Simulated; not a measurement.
# PtF6Zn, r2SCAN: a self-consistent calculation at fixed positions

Program: an electronic-structure code (development build), plane waves with its own PAW datasets. The cell is strained, with displaced atoms. It was generated, and needn't be a real material.

## Input

Lengths are in Å, energies in eV and positions fractional. Keys for the starting density, mixing and convergence are left out.

```yaml
crystal:
  lattice:
    - [2.49153, 4.340324, 0.09144]
    - [-2.611262, 4.409452, -0.011454]
    - [0.135091, -2.873874, 4.568715]
  atoms:
    - { symbol: Pt, position: [0.999241, 0.006034, 0.002981] }
    - { symbol: F, position: [0.229368, 0.630562, 0.740845] }
    - { symbol: F, position: [0.865714, 0.232349, 0.753098] }
    - { symbol: F, position: [0.639332, 0.859361, 0.730976] }
    - { symbol: F, position: [0.757019, 0.341363, 0.251328] }
    - { symbol: F, position: [0.135958, 0.769632, 0.266317] }
    - { symbol: F, position: [0.354986, 0.127699, 0.26252] }
    - { symbol: Zn, position: [0.484158, 0.491998, 0.480417] }
kpoints:
  mp_grid: { grid: [4, 4, 4], shift: [0.0, 0.5, 0.5] }
magnetization:
  spin_polarized: false
scf:
  occupations: { method: fermi_dirac, width: 0.0923 }
  lower_state_search: "off"
hamiltonian:
  pseudopotentials: { kind: paw }
  xc: r2scan
basis:
  ecutwfc: 500
```

## Result

- Free energy: -20718.6755 eV per cell, -2589.8344 eV per atom (its zero depends on the PAW datasets)
- Energy extrapolated to zero smearing: -20718.6755 eV per cell
- Valence electrons: 72
- k-points at the start of the run: 32
- Spin: not polarised

Electrons near each atom are the smooth valence density's integral over a sphere (radii in Å: Pt 1.40, F 0.96, Zn 1.40). The spheres may overlap, only waves up to 11 Å⁻¹ are summed, and the values aren't ionic charges.

| Atom | Electrons |
|---|---|
| Pt 1 | 17.75 |
| F 2 | 6.78 |
| F 3 | 6.78 |
| F 4 | 6.74 |
| F 5 | 6.85 |
| F 6 | 6.76 |
| F 7 | 6.79 |
| Zn 8 | 11.89 |

Long-wave Fourier components of the smooth valence density, as the integral over the cell of the density times exp(-iG·r), in electrons:

| h k l | d, Å | Re | Im |
|---|---|---|---|
| 0 0 1 | 4.592 | 1.87 | -1.43 |
| 0 1 0 | 4.210 | 5.81 | -1.28 |
| 1 0 0 | 4.204 | 5.24 | -1.03 |
| 1 1 -1 | 4.145 | 6.10 | 0.14 |
| 0 1 -1 | 3.789 | 27.5 | -0.80 |
| 1 1 0 | 3.724 | 28.0 | 1.30 |
| 1 0 -1 | 3.607 | 27.7 | 0.32 |
| 1 0 1 | 2.761 | 12.4 | 2.58 |
| 0 1 1 | 2.692 | 11.3 | -1.25 |
| 1 1 -2 | 2.681 | 11.4 | -2.08 |
| 1 2 -1 | 2.562 | 3.68 | -0.39 |
| 1 -1 0 | 2.549 | 3.40 | 1.09 |
| 2 1 -1 | 2.501 | 3.17 | -0.50 |
| 0 1 -2 | 2.372 | -1.42 | 1.62 |

This state isn't known to be the ground state.
